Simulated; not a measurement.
# PrMn2Si2HGeSrGa, a composed functional +U: a self-consistent calculation at fixed positions

Program: an electronic-structure code (development build), plane waves with its own PAW datasets. The cell is a stack of two films. It was generated, and needn't be a real material.

## Input

Lengths are in Å, energies in eV and positions fractional. Keys for the starting density, mixing and convergence are left out.

```yaml
crystal:
  lattice:
    - [5.65161, -0.045736, 0.06789]
    - [0.658272, 3.964286, 0.028487]
    - [0.09911, 0.040367, 8.38035]
  atoms:
    - { symbol: Pr, position: [0.654568, 0.059071, 0.429281] }
    - { symbol: Mn, position: [0.992744, 0.904321, 0.072979] }
    - { symbol: Mn, position: [0.11329, 0.304172, 0.300378] }
    - { symbol: Si, position: [0.774795, 0.480746, 0.115905] }
    - { symbol: Si, position: [0.325215, 0.703162, 0.24625] }
    - { symbol: H, position: [0.118948, 0.95623, 0.721225] }
    - { symbol: Ge, position: [0.666299, 0.502339, 0.575477] }
    - { symbol: Sr, position: [0.210096, 0.451569, 0.852335] }
    - { symbol: Ga, position: [0.788172, 0.968309, 0.725641] }
kpoints:
  mp_grid: { grid: [3, 5, 2], shift: [0.5, 0.5, 0.0] }
magnetization:
  spin_polarized: false
scf:
  occupations: { method: fermi_dirac }
hamiltonian:
  pseudopotentials: { kind: paw }
  xc:
    exchange: { pbe: { weight: 1.0, kappa: 0.748, mu: 0.1534 } }
    correlation: { pbe: { weight: 1.0, beta: 0.0733 } }
  hubbard:
    projectors: all-electron-ortho-atomic
    sites:
      - { species: Mn, l: d, u_eff: 1.6 }
      - { species: Pr, l: f, u_eff: 6.35 }
basis:
  ecutwfc: 420
```

## Result

- Free energy: -27371.2694 eV per cell, -3041.2522 eV per atom (its zero depends on the PAW datasets)
- Energy extrapolated to zero smearing: -27371.0987 eV per cell
- Valence electrons: 89
- k-points at the start of the run: 16
- Spin: not polarised

Electrons near each atom are the smooth valence density's integral over a sphere (radii in Å: Pr 1.40, Mn 1.40, Si 1.40, H 0.66, Ge 1.40, Sr 1.40, Ga 1.40). The spheres may overlap, only waves up to 11 Å⁻¹ are summed, and the values aren't ionic charges.

| Atom | Electrons |
|---|---|
| Pr 1 | 10.94 |
| Mn 2 | 14.60 |
| Mn 3 | 14.49 |
| Si 4 | 3.31 |
| Si 5 | 3.43 |
| H 6 | 0.62 |
| Ge 7 | 13.72 |
| Sr 8 | 8.10 |
| Ga 9 | 12.20 |

Eigenvalues of the Hubbard occupation matrices (for one spin):

- Pr 1 4f: 0.01 0.01 0.01 0.01 0.02 0.03 0.98
- Mn 2 3d: 0.52 0.54 0.63 0.65 0.72
- Mn 3 3d: 0.42 0.50 0.61 0.72 0.73

Long-wave Fourier components of the smooth valence density, as its integral over the cell times exp(-iG·r), in electrons:

| h k l | d, Å | Re | Im |
|---|---|---|---|
| 0 0 1 | 8.378 | -7.92 | -4.35 |
| 1 0 0 | 5.582 | 16.1 | 14.2 |
| 1 0 1 | 4.693 | 4.70 | -26.3 |
| 1 0 -1 | 4.599 | 33.3 | -6.31 |
| 0 0 2 | 4.189 | -5.08 | -5.08 |
| 0 1 0 | 3.969 | 4.67 | -5.04 |
| 0 1 1 | 3.601 | -0.63 | 9.38 |
| 0 1 -1 | 3.573 | 15.3 | 10.4 |
| 1 1 0 | 3.502 | 2.52 | 11.0 |
| 1 0 2 | 3.386 | 8.72 | 7.01 |
| 1 0 -2 | 3.316 | -24.2 | 11.5 |
| 1 1 1 | 3.258 | -3.43 | 15.9 |
| 1 1 -1 | 3.206 | 14.5 | 4.48 |
| 1 -1 0 | 3.020 | 16.3 | 11.0 |

This state isn't known to be the ground state.
